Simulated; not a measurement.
# Au2Ga2, PBE: a self-consistent calculation at fixed positions

Program: an electronic-structure code (development build), plane waves with its own PAW datasets. The cell is a known structure type with other elements put in, then strained and with its atoms displaced. It was generated, and needn't be a real material.

## Input

Lengths are in Å, energies in eV and positions fractional. Keys for the starting density, mixing and convergence are left out.

```yaml
crystal:
  lattice:
    - [1.974372, 3.546457, 0.03493]
    - [-2.039928, 3.584306, 0.016286]
    - [0.023822, 0.037781, 5.061363]
  atoms:
    - { symbol: Au, position: [0.009389, 0.992417, 0.991169] }
    - { symbol: Au, position: [0.011625, 0.999255, 0.501779] }
    - { symbol: Ga, position: [0.327839, 0.339713, 0.240806] }
    - { symbol: Ga, position: [0.660561, 0.672468, 0.746719] }
kpoints:
  mp_grid: { grid: [5, 5, 4], shift: [0.5, 0.0, 0.0] }
magnetization:
  spin_polarized: false
scf:
  occupations: { method: fermi_dirac, width: 0.0109 }
  lower_state_search: "off"
hamiltonian:
  pseudopotentials: { kind: paw }
  xc: pbe
basis:
  ecutwfc: 420
```

## Result

- Free energy: -33864.9225 eV per cell, -8466.2306 eV per atom (its zero depends on the PAW datasets)
- Energy extrapolated to zero smearing: -33864.9220 eV per cell
- Valence electrons: 64
- k-points at the start of the run: 51
- Spin: not polarised

Electrons near each atom are the smooth valence density's integral over a sphere (radii in Å: Au 1.40, Ga 1.40). The spheres may overlap, only waves up to 11 Å⁻¹ are summed, and the values aren't ionic charges.

| Atom | Electrons |
|---|---|
| Au 1 | 18.21 |
| Au 2 | 18.19 |
| Ga 3 | 12.02 |
| Ga 4 | 12.07 |

Long-wave Fourier components of the smooth valence density, as its integral over the cell times exp(-iG·r), in electrons:

| h k l | d, Å | Re | Im |
|---|---|---|---|
| 0 0 1 | 5.061 | 0.39 | 1.07 |
| 1 1 0 | 3.565 | 16.8 | -1.05 |
| 0 1 0 | 3.526 | 16.6 | 1.08 |
| 1 0 0 | 3.470 | 16.3 | -2.09 |
| 1 1 1 | 2.935 | 15.3 | 2.00 |
| 0 1 -1 | 2.894 | 15.1 | -1.44 |
| 1 1 -1 | 2.894 | -15.5 | 0.53 |
| 0 1 1 | 2.892 | -15.5 | 1.23 |
| 1 0 1 | 2.883 | -15.4 | -0.26 |
| 1 0 -1 | 2.841 | 14.9 | -0.63 |
| 0 0 2 | 2.530 | 3.20 | -0.42 |
| 1 1 2 | 2.078 | 22.4 | 0.64 |
| 1 2 0 | 2.062 | 28.8 | -0.77 |
| 1 0 2 | 2.060 | 21.3 | 0.44 |

This state isn't known to be the ground state.
